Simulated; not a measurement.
# PtRb2Be6, PBE: a self-consistent calculation at fixed positions

Program: an electronic-structure code (development build), plane waves with its own PAW datasets. The cell is a known structure type with other elements put in, at an estimated volume. It was generated, and needn't be a real material.

## Input

Lengths are in Å, energies in eV and positions fractional. Keys for the starting density, mixing and convergence are left out.

```yaml
crystal:
  lattice:
    - [0.0, 4.025878, 4.025878]
    - [4.025878, 0.0, 4.025878]
    - [4.025878, 4.025878, 0.0]
  atoms:
    - { symbol: Pt, position: [0.0, 0.0, 0.0] }
    - { symbol: Rb, position: [0.25, 0.25, 0.25] }
    - { symbol: Rb, position: [0.75, 0.75, 0.75] }
    - { symbol: Be, position: [0.75, 0.25, 0.25] }
    - { symbol: Be, position: [0.25, 0.75, 0.25] }
    - { symbol: Be, position: [0.25, 0.75, 0.75] }
    - { symbol: Be, position: [0.75, 0.25, 0.75] }
    - { symbol: Be, position: [0.25, 0.25, 0.75] }
    - { symbol: Be, position: [0.75, 0.75, 0.25] }
kpoints:
  mp_grid: { grid: [4, 4, 4], shift: [0.0, 0.0, 0.0] }
magnetization:
  spin_polarized: false
scf:
  occupations: { method: fermi_dirac }
  lower_state_search: "off"
hamiltonian:
  pseudopotentials: { kind: paw }
  xc: pbe
basis:
  ecutwfc: 420
```

## Result

- Free energy: -19602.3263 eV per cell, -2178.0363 eV per atom (its zero depends on the PAW datasets)
- Energy extrapolated to zero smearing: -19602.2550 eV per cell
- Valence electrons: 48
- k-points at the start of the run: 8
- Spin: not polarised

Electrons near each atom are the smooth valence density's integral over a sphere (radii in Å: Pt 1.40, Rb 1.40, Be 1.31). The spheres may overlap, only waves up to 11 Å⁻¹ are summed, and the values aren't ionic charges.

| Atom | Electrons |
|---|---|
| Pt 1 | 17.94 |
| Rb 2 | 7.74 |
| Rb 3 | 7.74 |
| Be 4 | 2.16 |
| Be 5 | 2.16 |
| Be 6 | 2.16 |
| Be 7 | 2.16 |
| Be 8 | 2.16 |
| Be 9 | 2.16 |

Long-wave Fourier components of the smooth valence density, as its integral over the cell times exp(-iG·r), in electrons:

| h k l | d, Å | Re | Im |
|---|---|---|---|
| 0 0 1 | 4.649 | 14.4 | 0.00 |
| 0 1 0 | 4.649 | 14.4 | 0.00 |
| 1 0 0 | 4.649 | 14.4 | 0.00 |
| 1 1 1 | 4.649 | 14.4 | 0.00 |
| 0 1 1 | 4.026 | 4.32 | 0.00 |
| 1 0 1 | 4.026 | 4.32 | 0.00 |
| 1 1 0 | 4.026 | 4.32 | 0.00 |
| 0 1 -1 | 2.847 | 17.3 | 0.00 |
| 1 0 -1 | 2.847 | 17.3 | 0.00 |
| 1 1 2 | 2.847 | 17.3 | 0.00 |
| 1 2 1 | 2.847 | 17.3 | 0.00 |
| 1 -1 0 | 2.847 | 17.3 | 0.00 |
| 2 1 1 | 2.847 | 17.3 | 0.00 |
| 0 1 2 | 2.428 | 8.35 | 0.00 |

This state isn't known to be the ground state.
